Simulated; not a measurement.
# Zn2S2, PBE: a self-consistent calculation at fixed positions

Program: an electronic-structure code (development build), plane waves with its own PAW datasets. The cell is disordered. It was generated, and needn't be a real material.

## Input

Lengths are in Å, energies in eV and positions fractional. Keys for the starting density, mixing and convergence are left out.

```yaml
crystal:
  lattice:
    - [4.304917, 0.45762, -0.227519]
    - [0.297617, 3.882004, 0.031648]
    - [0.266289, 0.511237, 5.079786]
  atoms:
    - { symbol: Zn, position: [0.369711, 0.51382, 0.051749] }
    - { symbol: Zn, position: [0.52314, 0.751392, 0.52677] }
    - { symbol: S, position: [0.061747, 0.278173, 0.663314] }
    - { symbol: S, position: [0.932272, 0.070059, 0.205282] }
kpoints:
  mp_grid: { grid: [4, 5, 4], shift: [0.5, 0.5, 0.5] }
magnetization:
  spin_polarized: false
scf:
  occupations: { method: fermi_dirac }
  lower_state_search: "off"
hamiltonian:
  pseudopotentials: { kind: paw }
  xc: pbe
basis:
  ecutwfc: 420
```

## Result

- Free energy: -8441.2524 eV per cell, -2110.3131 eV per atom (its zero depends on the PAW datasets)
- Energy extrapolated to zero smearing: -8441.2156 eV per cell
- Valence electrons: 36
- k-points at the start of the run: 40
- Spin: not polarised

Electrons near each atom are the smooth valence density's integral over a sphere (radii in Å: Zn 1.40, S 1.32). The spheres may overlap, only waves up to 11 Å⁻¹ are summed, and the values aren't ionic charges.

| Atom | Electrons |
|---|---|
| Zn 1 | 10.88 |
| Zn 2 | 10.87 |
| S 3 | 5.03 |
| S 4 | 5.04 |

Long-wave Fourier components of the smooth valence density, as its integral over the cell times exp(-iG·r), in electrons:

| h k l | d, Å | Re | Im |
|---|---|---|---|
| 0 0 1 | 5.080 | -1.47 | -2.03 |
| 1 0 0 | 4.263 | -9.02 | -5.58 |
| 0 1 0 | 3.805 | -6.69 | 5.19 |
| 1 0 -1 | 3.283 | 2.28 | -6.58 |
| 1 0 1 | 3.249 | 2.09 | -6.13 |
| 0 1 1 | 3.224 | -7.23 | -6.88 |
| 1 1 0 | 3.134 | 6.35 | -5.08 |
| 0 1 -1 | 2.894 | -6.90 | -6.70 |
| 1 1 1 | 2.774 | 12.7 | 8.62 |
| 1 -1 0 | 2.614 | 7.47 | 17.0 |
| 1 1 -1 | 2.572 | 3.43 | 17.7 |
| 0 0 2 | 2.540 | 10.8 | -9.74 |
| 1 -1 -1 | 2.407 | 2.92 | -0.20 |
| 1 -1 1 | 2.249 | 3.73 | -3.74 |

This state isn't known to be the ground state.
